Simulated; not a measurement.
# Er2Pd2K2O6, r2SCAN: a self-consistent calculation at fixed positions

Program: an electronic-structure code (development build), plane waves with its own PAW datasets. The cell is a known structure type with other elements put in, then strained and with its atoms displaced. It was generated, and needn't be a real material.

## Input

Lengths are in Å, energies in eV and positions fractional. Keys for the starting density, mixing and convergence are left out.

```yaml
crystal:
  lattice:
    - [0.064454, 3.934126, -0.071902]
    - [6.638284, -1.858482, 0.188881]
    - [1.831324, 0.16181, -7.128014]
  atoms:
    - { symbol: Er, position: [0.647633, 0.294968, 0.899444] }
    - { symbol: Er, position: [0.301267, 0.674225, 0.074224] }
    - { symbol: Pd, position: [0.94728, 0.985341, 0.260722] }
    - { symbol: Pd, position: [0.970925, 0.982989, 0.772642] }
    - { symbol: K, position: [0.379386, 0.738329, 0.585328] }
    - { symbol: K, position: [0.653413, 0.255606, 0.429139] }
    - { symbol: O, position: [0.849781, 0.705673, 0.855487] }
    - { symbol: O, position: [0.144778, 0.321528, 0.157276] }
    - { symbol: O, position: [0.483616, 0.998005, 0.780115] }
    - { symbol: O, position: [0.437077, 0.99488, 0.209191] }
    - { symbol: O, position: [0.160966, 0.292695, 0.706926] }
    - { symbol: O, position: [0.836671, 0.672668, 0.325294] }
kpoints:
  mp_grid: { grid: [5, 3, 3], shift: [0.5, 0.0, 0.0] }
magnetization:
  spin_polarized: false
scf:
  occupations: { method: fermi_dirac }
  lower_state_search: standard
hamiltonian:
  pseudopotentials: { kind: paw }
  xc: r2scan
basis:
  ecutwfc: 500
```

## Result

- Free energy: -44667.0799 eV per cell, -3722.2567 eV per atom (its zero depends on the PAW datasets)
- Energy extrapolated to zero smearing: -44666.6654 eV per cell
- Valence electrons: 134
- k-points at the start of the run: 23
- Spin: not polarised

Electrons near each atom are the smooth valence density's integral over a sphere (radii in Å: Er 1.40, Pd 1.40, K 1.40, O 0.95). The spheres may overlap, only waves up to 11 Å⁻¹ are summed, and the values aren't ionic charges.

| Atom | Electrons |
|---|---|
| Er 1 | 19.80 |
| Er 2 | 19.79 |
| Pd 3 | 17.52 |
| Pd 4 | 18.06 |
| K 5 | 7.94 |
| K 6 | 7.92 |
| O 7 | 5.75 |
| O 8 | 5.59 |
| O 9 | 5.76 |
| O 10 | 5.68 |
| O 11 | 5.63 |
| O 12 | 5.56 |

Long-wave Fourier components of the smooth valence density, as its integral over the cell times exp(-iG·r), in electrons:

| h k l | d, Å | Re | Im |
|---|---|---|---|
| 0 0 1 | 7.164 | 26.3 | 3.47 |
| 0 1 0 | 6.497 | 20.1 | 1.89 |
| 0 1 1 | 5.466 | 4.12 | 2.88 |
| 0 1 -1 | 4.349 | -19.4 | -1.69 |
| 1 0 0 | 3.786 | 4.79 | 2.82 |
| 1 -1 0 | 3.739 | -1.85 | 1.63 |
| 0 0 2 | 3.582 | -23.7 | 8.30 |
| 1 0 1 | 3.498 | -13.3 | -9.20 |
| 0 1 2 | 3.487 | -15.8 | 8.38 |
| 1 -1 -1 | 3.355 | -19.1 | -1.20 |
| 1 -1 1 | 3.275 | -1.34 | 0.43 |
| 0 2 0 | 3.249 | -12.8 | 0.35 |
| 0 2 1 | 3.247 | -18.3 | -8.60 |
| 1 0 -1 | 3.215 | 2.92 | -0.91 |

This state isn't known to be the ground state.
